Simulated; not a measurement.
# Pd2Ba2, PBE: a self-consistent calculation at fixed positions

Program: an electronic-structure code (development build), plane waves with its own PAW datasets. The cell is a known structure type with other elements put in, at an estimated volume. It was generated, and needn't be a real material.

## Input

Lengths are in Å, energies in eV and positions fractional. Keys for the starting density, mixing and convergence are left out.

```yaml
crystal:
  lattice:
    - [2.487976, 4.309301, 0.0]
    - [-2.487976, 4.309301, 0.0]
    - [0.0, 0.0, 5.333135]
  atoms:
    - { symbol: Pd, position: [0.0, 0.0, 0.0] }
    - { symbol: Pd, position: [0.0, 0.0, 0.5] }
    - { symbol: Ba, position: [0.3333, 0.3334, 0.25] }
    - { symbol: Ba, position: [0.6666, 0.6667, 0.75] }
kpoints:
  mp_grid: { grid: [4, 4, 4], shift: [0.0, 0.0, 0.5] }
magnetization:
  spin_polarized: false
scf:
  occupations: { method: fermi_dirac }
  lower_state_search: "off"
hamiltonian:
  pseudopotentials: { kind: paw }
  xc: pbe
basis:
  ecutwfc: 420
```

## Result

- Free energy: -25846.8838 eV per cell, -6461.7209 eV per atom (its zero depends on the PAW datasets)
- Energy extrapolated to zero smearing: -25846.8554 eV per cell
- Valence electrons: 56
- k-points at the start of the run: 14
- Spin: not polarised

Electrons near each atom are the smooth valence density's integral over a sphere (radii in Å: Pd 1.40, Ba 1.40). The spheres may overlap, only waves up to 11 Å⁻¹ are summed, and the values aren't ionic charges.

| Atom | Electrons |
|---|---|
| Pd 1 | 17.35 |
| Pd 2 | 17.35 |
| Ba 3 | 7.44 |
| Ba 4 | 7.44 |

Long-wave Fourier components of the smooth valence density, as the integral over the cell of the density times exp(-iG·r), in electrons:

| h k l | d, Å | Re | Im |
|---|---|---|---|
| 1 1 0 | 4.309 | 23.5 | 0.00 |
| 0 1 0 | 4.309 | 23.5 | 0.00 |
| 1 0 0 | 4.309 | 23.5 | 0.00 |
| 1 1 1 | 3.352 | 7.14 | 0.00 |
| 1 1 -1 | 3.352 | -7.14 | 0.00 |
| 0 1 1 | 3.352 | -7.14 | 0.00 |
| 0 1 -1 | 3.352 | 7.14 | 0.00 |
| 1 0 1 | 3.352 | -7.14 | 0.00 |
| 1 0 -1 | 3.352 | 7.14 | 0.00 |
| 0 0 2 | 2.667 | 15.5 | 0.00 |
| 1 2 0 | 2.488 | 23.9 | 0.00 |
| 2 1 0 | 2.488 | 23.9 | 0.00 |
| 1 -1 0 | 2.488 | 23.9 | 0.00 |
| 1 1 2 | 2.268 | 19.3 | 0.00 |

This state isn't known to be the ground state.
